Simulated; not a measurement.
# FeF6Rb2K, a composed functional: a self-consistent calculation at fixed positions

Program: an electronic-structure code (development build), plane waves with its own PAW datasets. The cell is a slab in vacuum. It was generated, and needn't be a real material.

## Input

Lengths are in Å, energies in eV and positions fractional. Keys for the starting density, mixing and convergence are left out.

```yaml
crystal:
  lattice:
    - [6.316931, 0.0, 0.0]
    - [3.057859, -5.39678, 0.0]
    - [0.0, 0.0, 12.787414]
  atoms:
    - { symbol: Fe, position: [0.21505, 0.214336, 0.246976], spin: 4.0 }
    - { symbol: F, position: [0.484393, 0.087487, 0.332915], spin: 0.0 }
    - { symbol: F, position: [0.068425, 0.513459, 0.334324], spin: 0.0 }
    - { symbol: F, position: [0.92306, 0.364855, 0.160783], spin: 0.0 }
    - { symbol: F, position: [0.345151, 0.940745, 0.16242], spin: 0.0 }
    - { symbol: F, position: [0.347698, 0.349536, 0.160083], spin: 0.0 }
    - { symbol: F, position: [0.06251, 0.075786, 0.332532], spin: 0.0 }
    - { symbol: Rb, position: [0.539336, 0.560388, 0.343221], spin: 0.0 }
    - { symbol: Rb, position: [0.881514, 0.881576, 0.148377], spin: 0.0 }
    - { symbol: K, position: [0.543393, 0.541818, 0.048175], spin: 0.0 }
kpoints:
  mp_grid: { grid: [4, 4, 1], shift: [0.5, 0.0, 0.0] }
magnetization:
  spin_polarized: true
scf:
  occupations: { method: fermi_dirac }
hamiltonian:
  pseudopotentials: { kind: paw }
  xc:
    exchange: { pbe: { weight: 1.0, kappa: 1.049, mu: 0.2642 } }
    correlation: { lyp: 1.0 }
basis:
  ecutwfc: 420
```

## Result

- Free energy: -17540.8119 eV per cell, -1754.0812 eV per atom (its zero depends on the PAW datasets)
- Energy extrapolated to zero smearing: -17540.7943 eV per cell
- Valence electrons: 85
- k-points at the start of the run: 8
- Spin: collinear
- Total spin moment of the cell: about 5.0 μB

Electrons near each atom are the smooth valence density's integral over a sphere (radii in Å: Fe 1.40, F 0.96, Rb 1.40, K 1.40). The spheres may overlap, only waves up to 11 Å⁻¹ are summed, and the values aren't ionic charges. The spin moments are the program's own, from other spheres that don't overlap.

| Atom | Electrons | Spin moment, μB |
|---|---|---|
| Fe 1 | 16.63 | 3.75 |
| F 2 | 6.71 | 0.16 |
| F 3 | 6.68 | 0.13 |
| F 4 | 6.72 | 0.07 |
| F 5 | 6.75 | 0.10 |
| F 6 | 6.75 | 0.09 |
| F 7 | 6.69 | 0.14 |
| Rb 8 | 7.42 | 0.00 |
| Rb 9 | 7.42 | 0.00 |
| K 10 | 7.84 | 0.01 |

Long-wave Fourier components of the smooth valence density, as its integral over the cell times exp(-iG·r), in electrons:

| h k l | d, Å | Re | Im |
|---|---|---|---|
| 0 0 1 | 12.787 | 9.12 | -68.0 |
| 0 0 2 | 6.394 | -32.1 | -5.80 |
| 1 0 0 | 5.496 | -1.42 | -19.3 |
| 1 1 0 | 5.407 | -13.2 | -12.4 |
| 0 1 0 | 5.397 | -2.20 | -18.6 |
| 1 0 1 | 5.049 | -23.2 | -0.83 |
| 1 0 -1 | 5.049 | 15.7 | 5.02 |
| 1 1 1 | 4.980 | -5.67 | 14.7 |
| 1 1 -1 | 4.980 | 13.4 | -18.1 |
| 0 1 1 | 4.972 | -22.7 | -0.99 |
| 0 1 -1 | 4.972 | 15.1 | 3.75 |
| 0 0 3 | 4.263 | 3.61 | 2.38 |
| 1 0 2 | 4.168 | -7.54 | 18.5 |
| 1 0 -2 | 4.168 | -9.85 | 17.9 |

This state isn't known to be the ground state.
